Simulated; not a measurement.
# Mo2Zn2O8, PBE: a self-consistent calculation at fixed positions

Program: an electronic-structure code (development build), plane waves with its own PAW datasets. The cell is disordered. It was generated, and needn't be a real material.

## Input

Lengths are in Å, energies in eV and positions fractional. Keys for the starting density, mixing and convergence are left out.

```yaml
crystal:
  lattice:
    - [4.809993, 0.451927, -1.274125]
    - [-0.387136, 5.341189, -0.118156]
    - [0.570291, 0.615324, 5.572188]
  atoms:
    - { symbol: Mo, position: [0.593718, 0.913518, 0.073688] }
    - { symbol: Mo, position: [0.919967, 0.403207, 0.130282] }
    - { symbol: Zn, position: [0.05167, 0.02761, 0.822857] }
    - { symbol: Zn, position: [0.486867, 0.55689, 0.45924] }
    - { symbol: O, position: [0.449507, 0.979617, 0.474255] }
    - { symbol: O, position: [0.817859, 0.677684, 0.744439] }
    - { symbol: O, position: [0.645127, 0.246644, 0.748532] }
    - { symbol: O, position: [0.106376, 0.826086, 0.195501] }
    - { symbol: O, position: [0.797508, 0.097043, 0.453249] }
    - { symbol: O, position: [0.109572, 0.77588, 0.527701] }
    - { symbol: O, position: [0.17939, 0.44699, 0.765516] }
    - { symbol: O, position: [0.206201, 0.239632, 0.512634] }
kpoints:
  mp_grid: { grid: [4, 4, 3], shift: [0.0, 0.5, 0.5] }
magnetization:
  spin_polarized: false
scf:
  occupations: { method: fermi_dirac, width: 0.1415 }
  lower_state_search: "off"
hamiltonian:
  pseudopotentials: { kind: paw }
  xc: pbe
basis:
  ecutwfc: 420
```

## Result

- Free energy: -21061.3205 eV per cell, -1755.1100 eV per atom (its zero depends on the PAW datasets)
- Energy extrapolated to zero smearing: -21060.9912 eV per cell
- Valence electrons: 100
- k-points at the start of the run: 24
- Spin: not polarised

Electrons near each atom are the smooth valence density's integral over a sphere (radii in Å: Mo 1.40, Zn 1.40, O 0.95). The spheres may overlap, only waves up to 11 Å⁻¹ are summed, and the values aren't ionic charges.

| Atom | Electrons |
|---|---|
| Mo 1 | 11.98 |
| Mo 2 | 11.96 |
| Zn 3 | 11.19 |
| Zn 4 | 11.00 |
| O 5 | 5.30 |
| O 6 | 5.36 |
| O 7 | 5.36 |
| O 8 | 5.38 |
| O 9 | 5.32 |
| O 10 | 5.30 |
| O 11 | 5.29 |
| O 12 | 5.36 |

Long-wave Fourier components of the smooth valence density, as the integral over the cell of the density times exp(-iG·r), in electrons:

| h k l | d, Å | Re | Im |
|---|---|---|---|
| 0 0 1 | 5.556 | -6.86 | 3.66 |
| 0 1 0 | 5.335 | 6.96 | 1.28 |
| 1 0 0 | 4.940 | 7.43 | 3.15 |
| 0 1 1 | 4.022 | 11.0 | 2.09 |
| 1 0 -1 | 3.996 | 7.95 | 4.04 |
| 1 1 0 | 3.696 | 2.49 | -3.80 |
| 0 1 -1 | 3.695 | -0.64 | -1.76 |
| 1 -1 0 | 3.558 | -1.22 | 5.38 |
| 1 0 1 | 3.448 | 13.7 | 15.8 |
| 1 -1 -1 | 3.245 | -14.6 | -12.0 |
| 1 1 -1 | 3.154 | -5.37 | -7.95 |
| 1 1 1 | 3.006 | -16.7 | -2.52 |
| 1 -1 1 | 2.797 | -3.42 | 13.3 |
| 0 0 2 | 2.778 | 5.47 | -2.97 |

This state isn't known to be the ground state.
